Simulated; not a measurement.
# Mn2O4, r2SCAN +U: a self-consistent calculation at fixed positions

Program: an electronic-structure code (development build), plane waves with its own PAW datasets. The cell is a known structure type with other elements put in, at an estimated volume. It was generated, and needn't be a real material.

## Input

Lengths are in Å, energies in eV and positions fractional. Keys for the starting density, mixing and convergence are left out.

```yaml
crystal:
  lattice:
    - [4.151916, 0.0, 0.0]
    - [0.0, 4.151916, 0.0]
    - [0.0, 0.0, 2.79263]
  atoms:
    - { symbol: Mn, position: [0.0, 0.0, 0.0], spin: 4.5 }
    - { symbol: Mn, position: [0.5, 0.5, 0.5], spin: -4.5 }
    - { symbol: O, position: [0.30562, 0.30562, 0.0] }
    - { symbol: O, position: [0.19438, 0.80562, 0.5] }
    - { symbol: O, position: [0.69438, 0.69438, 0.0] }
    - { symbol: O, position: [0.80562, 0.19438, 0.5] }
kpoints:
  mp_grid: { grid: [4, 4, 6], shift: [0.0, 0.0, 0.0] }
magnetization:
  spin_polarized: true
scf:
  occupations: { method: fermi_dirac }
hamiltonian:
  pseudopotentials: { kind: paw }
  xc: r2scan
  hubbard:
    projectors: all-electron-ortho-atomic
    sites: [{ species: Mn, l: d, u_eff: 5.04 }]
basis:
  ecutwfc: 500
```

## Result

- Free energy: -10076.2779 eV per cell, -1679.3796 eV per atom (its zero depends on the PAW datasets)
- Energy extrapolated to zero smearing: -10076.2779 eV per cell
- Valence electrons: 54
- k-points at the start of the run: 28
- Spin: collinear
- Total spin moment of the cell: about 0.0 μB

Electrons near each atom are the smooth valence density's integral over a sphere (radii in Å: Mn 1.40, O 0.95). The spheres may overlap, only waves up to 11 Å⁻¹ are summed, and the values aren't ionic charges. The spin moments are the program's own, from other spheres that don't overlap.

| Atom | Electrons | Spin moment, μB |
|---|---|---|
| Mn 1 | 17.03 | 2.50 |
| Mn 2 | 17.03 | -2.50 |
| O 3 | 5.96 | -0.01 |
| O 4 | 5.96 | 0.01 |
| O 5 | 5.96 | -0.01 |
| O 6 | 5.96 | 0.01 |

Long-wave Fourier components of the smooth valence density, as its integral over the cell times exp(-iG·r), in electrons:

| h k l | d, Å | Re | Im |
|---|---|---|---|
| 1 1 0 | 2.936 | 21.9 | 0.00 |
| 1 -1 0 | 2.936 | 21.9 | 0.00 |
| 0 1 1 | 2.317 | 11.9 | 0.00 |
| 0 1 -1 | 2.317 | 11.9 | 0.00 |
| 1 0 1 | 2.317 | 11.9 | 0.00 |
| 1 0 -1 | 2.317 | 11.9 | 0.00 |
| 0 2 0 | 2.076 | 5.57 | 0.00 |
| 2 0 0 | 2.076 | 5.57 | 0.00 |
| 1 1 1 | 2.023 | -11.1 | 0.00 |
| 1 1 -1 | 2.023 | -11.1 | 0.00 |
| 1 -1 1 | 2.023 | 11.1 | 0.00 |
| 1 -1 -1 | 2.023 | 11.1 | 0.00 |
| 1 2 0 | 1.857 | 6.73 | 0.00 |
| 1 -2 0 | 1.857 | -6.73 | 0.00 |

This state isn't known to be the ground state.
